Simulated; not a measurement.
# Eu2Si4, PBE: a self-consistent calculation at fixed positions

Program: an electronic-structure code (development build), plane waves with its own PAW datasets. The cell matches entry 1527357 of the Crystallography Open Database, at 1.007 times its volume per atom.

## Input

Lengths are in Å, energies in eV and positions fractional. Keys for the starting density, mixing and convergence are left out.

```yaml
crystal:
  lattice:
    - [-2.15678929, 2.15678929, 6.8401891]
    - [2.15678929, -2.15678929, 6.8401891]
    - [2.15678929, 2.15678929, -6.8401891]
  atoms:
    - { symbol: Eu, position: [0.0, 0.0, 0.0], spin: 7.0 }
    - { symbol: Eu, position: [0.75, 0.25, 0.5], spin: -7.0 }
    - { symbol: Si, position: [0.414, 0.414, 0.0] }
    - { symbol: Si, position: [0.164, 0.664, 0.5] }
    - { symbol: Si, position: [0.336, 0.836, 0.5] }
    - { symbol: Si, position: [0.586, 0.586, 0.0] }
kpoints:
  mp_grid: { grid: [5, 5, 6], shift: [0.0, 0.0, 0.5] }
magnetization:
  spin_polarized: true
scf:
  occupations: { method: fermi_dirac, width: 0.0131 }
hamiltonian:
  pseudopotentials: { kind: paw }
  xc: pbe
basis:
  ecutwfc: 420
```

## Result

- Free energy: -20079.4731 eV per cell, -3346.5788 eV per atom (its zero depends on the PAW datasets)
- Energy extrapolated to zero smearing: -20079.4721 eV per cell
- Valence electrons: 50
- k-points at the start of the run: 45
- Spin: collinear
- Total spin moment of the cell: about 0.0 μB

Electrons near each atom are the smooth valence density's integral over a sphere (radii in Å: Eu 1.40, Si 1.40). The spheres may overlap, only waves up to 11 Å⁻¹ are summed, and the values aren't ionic charges. The spin moments are the program's own, from other spheres that don't overlap.

| Atom | Electrons | Spin moment, μB |
|---|---|---|
| Eu 1 | 14.82 | 6.66 |
| Eu 2 | 14.82 | -6.66 |
| Si 3 | 3.48 | -0.01 |
| Si 4 | 3.48 | 0.01 |
| Si 5 | 3.48 | 0.01 |
| Si 6 | 3.48 | -0.01 |

Long-wave Fourier components of the smooth valence density, as its integral over the cell times exp(-iG·r), in electrons:

| h k l | d, Å | Re | Im |
|---|---|---|---|
| 1 0 -1 | 4.114 | 8.68 | -8.68 |
| 0 1 0 | 4.114 | 8.68 | -8.68 |
| 0 1 -1 | 4.114 | 8.68 | 8.68 |
| 1 0 0 | 4.114 | 8.68 | 8.68 |
| 2 2 -2 | 3.420 | 18.1 | 0.00 |
| 1 2 -2 | 3.134 | 10.1 | -10.1 |
| 1 2 -1 | 3.134 | 10.1 | 10.1 |
| 2 1 -2 | 3.134 | 10.1 | 10.1 |
| 2 1 -1 | 3.134 | 10.1 | -10.1 |
| 1 1 -2 | 2.786 | 19.6 | 0.00 |
| 2 0 -1 | 2.786 | 19.6 | 0.00 |
| 0 2 -1 | 2.786 | 19.6 | 0.00 |
| 1 1 0 | 2.786 | 19.6 | 0.00 |
| 2 3 -3 | 2.311 | 7.92 | 7.92 |

This state isn't known to be the ground state.
